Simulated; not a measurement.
# Mo5Co3, PBE: a self-consistent calculation at fixed positions

Program: an electronic-structure code (development build), plane waves with its own PAW datasets. The system is an isolated atom, molecule or cluster in a periodic box.

## Input

Lengths are in Å, energies in eV and positions fractional. Keys for the starting density, mixing and convergence are left out.

```yaml
crystal:
  lattice:
    - [11.875047, 0.0, 0.0]
    - [0.0, 16.707441, 0.0]
    - [0.0, 0.0, 11.434779]
  atoms:
    - { symbol: Mo, position: [0.434453879, 0.503388167, 0.538595847] }
    - { symbol: Co, position: [0.366215476, 0.340609297, 0.657599687] }
    - { symbol: Co, position: [0.51272005, 0.634864045, 0.692938861] }
    - { symbol: Mo, position: [0.295676834, 0.210156434, 0.505052337] }
    - { symbol: Mo, position: [0.582410008, 0.789843566, 0.574635524] }
    - { symbol: Mo, position: [0.554032865, 0.312108362, 0.410548312] }
    - { symbol: Co, position: [0.622300135, 0.471530237, 0.307061139] }
    - { symbol: Mo, position: [0.704323166, 0.608803908, 0.456669232] }
kpoints:
  mp_grid: { grid: [1, 1, 1], shift: [0.0, 0.0, 0.0] }
magnetization:
  spin_polarized: false
scf:
  occupations: { method: fermi_dirac, width: 0.0318 }
  lower_state_search: "off"
hamiltonian:
  pseudopotentials: { kind: paw }
  xc: pbe
basis:
  ecutwfc: 420
```

## Result

- Free energy: -40107.6203 eV per cell, -5013.4525 eV per atom (its zero depends on the PAW datasets)
- Energy extrapolated to zero smearing: -40107.4222 eV per cell
- Valence electrons: 121
- k-points at the start of the run: 1
- Spin: not polarised

Electrons near each atom are the smooth valence density's integral over a sphere (radii in Å: Mo 1.40, Co 1.39). The spheres may overlap, only waves up to 11 Å⁻¹ are summed, and the values aren't ionic charges.

| Atom | Electrons |
|---|---|
| Mo 1 | 11.99 |
| Co 2 | 15.85 |
| Co 3 | 15.86 |
| Mo 4 | 12.07 |
| Mo 5 | 12.07 |
| Mo 6 | 12.03 |
| Co 7 | 15.87 |
| Mo 8 | 12.03 |

Long-wave Fourier components of the smooth valence density, as its integral over the cell times exp(-iG·r), in electrons:

| h k l | d, Å | Re | Im |
|---|---|---|---|
| 0 1 0 | 16.707 | -59.6 | -8.26 |
| 1 0 0 | 11.875 | -83.8 | 6.18 |
| 0 0 1 | 11.435 | -82.9 | 12.9 |
| 1 1 0 | 9.679 | 12.8 | -12.7 |
| 1 -1 0 | 9.679 | 75.8 | -13.6 |
| 0 1 1 | 9.436 | 22.8 | 8.98 |
| 0 1 -1 | 9.436 | 47.2 | 6.34 |
| 0 2 0 | 8.354 | -9.89 | 0.41 |
| 1 0 1 | 8.237 | 78.0 | -15.4 |
| 1 0 -1 | 8.237 | 30.7 | 12.1 |
| 1 1 1 | 7.388 | -3.78 | -6.40 |
| 1 1 -1 | 7.388 | 5.15 | 17.0 |
| 1 -1 1 | 7.388 | -86.6 | 26.6 |
| 1 -1 -1 | 7.388 | -16.0 | -6.67 |

This state isn't known to be the ground state.
